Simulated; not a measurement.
# Cs3Ti2O8, a composed functional: a self-consistent calculation at fixed positions

Program: an electronic-structure code (development build), plane waves with its own PAW datasets. The cell is a known structure type with other elements put in, at an estimated volume. It was generated, and needn't be a real material.

## Input

Lengths are in Å, energies in eV and positions fractional. Keys for the starting density, mixing and convergence are left out.

```yaml
crystal:
  lattice:
    - [5.99462672, 0.0, 0.0]
    - [-2.99731336, 5.19150045, 0.0]
    - [-2.99731336, 1.73049653, 7.42360068]
  atoms:
    - { symbol: Cs, position: [0.0, 0.0, 0.0] }
    - { symbol: Cs, position: [0.2053, 0.7947, 0.6159] }
    - { symbol: Cs, position: [0.7947, 0.2053, 0.3841] }
    - { symbol: Ti, position: [0.408, 0.592, 0.224] }
    - { symbol: Ti, position: [0.592, 0.408, 0.776] }
    - { symbol: O, position: [0.327, 0.673, 0.981] }
    - { symbol: O, position: [0.673, 0.327, 0.019] }
    - { symbol: O, position: [0.738, 0.262, 0.694] }
    - { symbol: O, position: [0.738, 0.782, 0.694] }
    - { symbol: O, position: [0.218, 0.262, 0.694] }
    - { symbol: O, position: [0.262, 0.738, 0.306] }
    - { symbol: O, position: [0.782, 0.738, 0.306] }
    - { symbol: O, position: [0.262, 0.218, 0.306] }
kpoints:
  mp_grid: { grid: [4, 4, 3], shift: [0.0, 0.0, 0.0] }
magnetization:
  spin_polarized: false
scf:
  occupations: { method: fermi_dirac, width: 0.1476 }
  lower_state_search: "off"
hamiltonian:
  pseudopotentials: { kind: paw }
  xc: { exchange: { rpbe: 0.3, pbe: 0.7 }, correlation: pbesol }
basis:
  ecutwfc: 420
```

## Result

- Free energy: -26614.7360 eV per cell, -2047.2874 eV per atom (its zero depends on the PAW datasets)
- Energy extrapolated to zero smearing: -26614.1058 eV per cell
- Valence electrons: 99
- k-points at the start of the run: 17
- Spin: not polarised

Electrons near each atom are the smooth valence density's integral over a sphere (radii in Å: Cs 1.40, Ti 1.40, O 0.95). The spheres may overlap, only waves up to 11 Å⁻¹ are summed, and the values aren't ionic charges.

| Atom | Electrons |
|---|---|
| Cs 1 | 6.70 |
| Cs 2 | 6.73 |
| Cs 3 | 6.73 |
| Ti 4 | 12.06 |
| Ti 5 | 12.06 |
| O 6 | 5.53 |
| O 7 | 5.53 |
| O 8 | 5.48 |
| O 9 | 5.48 |
| O 10 | 5.48 |
| O 11 | 5.48 |
| O 12 | 5.48 |
| O 13 | 5.48 |

Long-wave Fourier components of the smooth valence density, as its integral over the cell times exp(-iG·r), in electrons:

| h k l | d, Å | Re | Im |
|---|---|---|---|
| 0 0 1 | 7.424 | -0.62 | 0.00 |
| 0 1 0 | 5.056 | -11.4 | 0.00 |
| 1 0 0 | 5.056 | -11.4 | 0.00 |
| 1 -1 -1 | 5.056 | -11.4 | 0.00 |
| 0 1 1 | 4.705 | 7.54 | 0.00 |
| 1 0 -1 | 4.705 | 7.54 | 0.00 |
| 1 -1 0 | 4.705 | 7.54 | 0.00 |
| 0 1 -1 | 3.797 | -16.5 | 0.00 |
| 1 0 1 | 3.797 | -16.5 | 0.00 |
| 1 -1 -2 | 3.797 | -16.5 | 0.00 |
| 0 0 2 | 3.712 | -23.6 | 0.00 |
| 0 1 2 | 3.381 | 13.4 | 0.00 |
| 1 0 -2 | 3.381 | 13.4 | 0.00 |
| 1 -1 1 | 3.381 | 13.4 | 0.00 |

This state isn't known to be the ground state.
